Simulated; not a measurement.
# K2WSe2O6, r2SCAN: a self-consistent calculation at fixed positions

Program: an electronic-structure code (development build), plane waves with its own PAW datasets. The cell is a crystal's, with a point defect. It was generated, and needn't be a real material.

## Input

Lengths are in Å, energies in eV and positions fractional. Keys for the starting density, mixing and convergence are left out.

```yaml
crystal:
  lattice:
    - [5.634625, -0.014852, 0.000228]
    - [-2.830175, 5.088498, -0.084788]
    - [0.008828, -3.495768, 6.353163]
  atoms:
    - { symbol: K, position: [0.77421, 0.591275, 0.417911] }
    - { symbol: K, position: [0.180337, 0.371499, 0.58595] }
    - { symbol: W, position: [0.998079, 0.994332, 0.00669] }
    - { symbol: Se, position: [0.624203, 0.238031, 0.881217] }
    - { symbol: Se, position: [0.390307, 0.753893, 0.128066] }
    - { symbol: O, position: [0.741227, 0.009843, 0.765571] }
    - { symbol: O, position: [0.750942, 0.507318, 0.767863] }
    - { symbol: O, position: [0.282309, 0.02145, 0.770187] }
    - { symbol: O, position: [0.263299, 0.995973, 0.249016] }
    - { symbol: O, position: [0.75106, 0.020117, 0.263965] }
    - { symbol: O, position: [0.255894, 0.525201, 0.254884] }
kpoints:
  mp_grid: { grid: [4, 4, 3], shift: [0.5, 0.0, 0.0] }
magnetization:
  spin_polarized: false
scf:
  occupations: { method: fermi_dirac }
  lower_state_search: "off"
hamiltonian:
  pseudopotentials: { kind: paw }
  xc: r2scan
basis:
  ecutwfc: 500
```

## Result

- Free energy: -27844.6597 eV per cell, -2531.3327 eV per atom (its zero depends on the PAW datasets)
- Energy extrapolated to zero smearing: -27844.5406 eV per cell
- Valence electrons: 100
- k-points at the start of the run: 24
- Spin: not polarised

Electrons near each atom are the smooth valence density's integral over a sphere (radii in Å: K 1.40, W 1.40, Se 1.40, O 0.95). The spheres may overlap, only waves up to 11 Å⁻¹ are summed, and the values aren't ionic charges.

| Atom | Electrons |
|---|---|
| K 1 | 7.84 |
| K 2 | 7.85 |
| W 3 | 12.07 |
| Se 4 | 16.66 |
| Se 5 | 16.09 |
| O 6 | 5.79 |
| O 7 | 5.62 |
| O 8 | 5.82 |
| O 9 | 5.69 |
| O 10 | 5.70 |
| O 11 | 5.65 |

Long-wave Fourier components of the smooth valence density, as its integral over the cell times exp(-iG·r), in electrons:

| h k l | d, Å | Re | Im |
|---|---|---|---|
| 0 0 1 | 6.294 | 20.2 | -1.03 |
| 0 1 -1 | 4.947 | -3.02 | 0.55 |
| 1 -1 0 | 4.758 | -5.47 | 1.09 |
| 1 0 0 | 4.739 | -7.07 | 1.75 |
| 0 1 0 | 4.411 | 11.7 | -1.29 |
| 1 -1 1 | 4.405 | 9.76 | -1.08 |
| 1 0 -1 | 4.390 | 9.42 | -0.05 |
| 0 1 -2 | 3.518 | -22.2 | -1.76 |
| 1 -1 -1 | 3.385 | -22.4 | -1.12 |
| 1 0 1 | 3.377 | -21.6 | 1.27 |
| 0 0 2 | 3.147 | -13.7 | 3.30 |
| 1 -1 2 | 3.024 | 34.2 | -2.93 |
| 1 0 -2 | 3.019 | 33.7 | 2.85 |
| 0 1 1 | 2.982 | 33.7 | 0.77 |

This state isn't known to be the ground state.
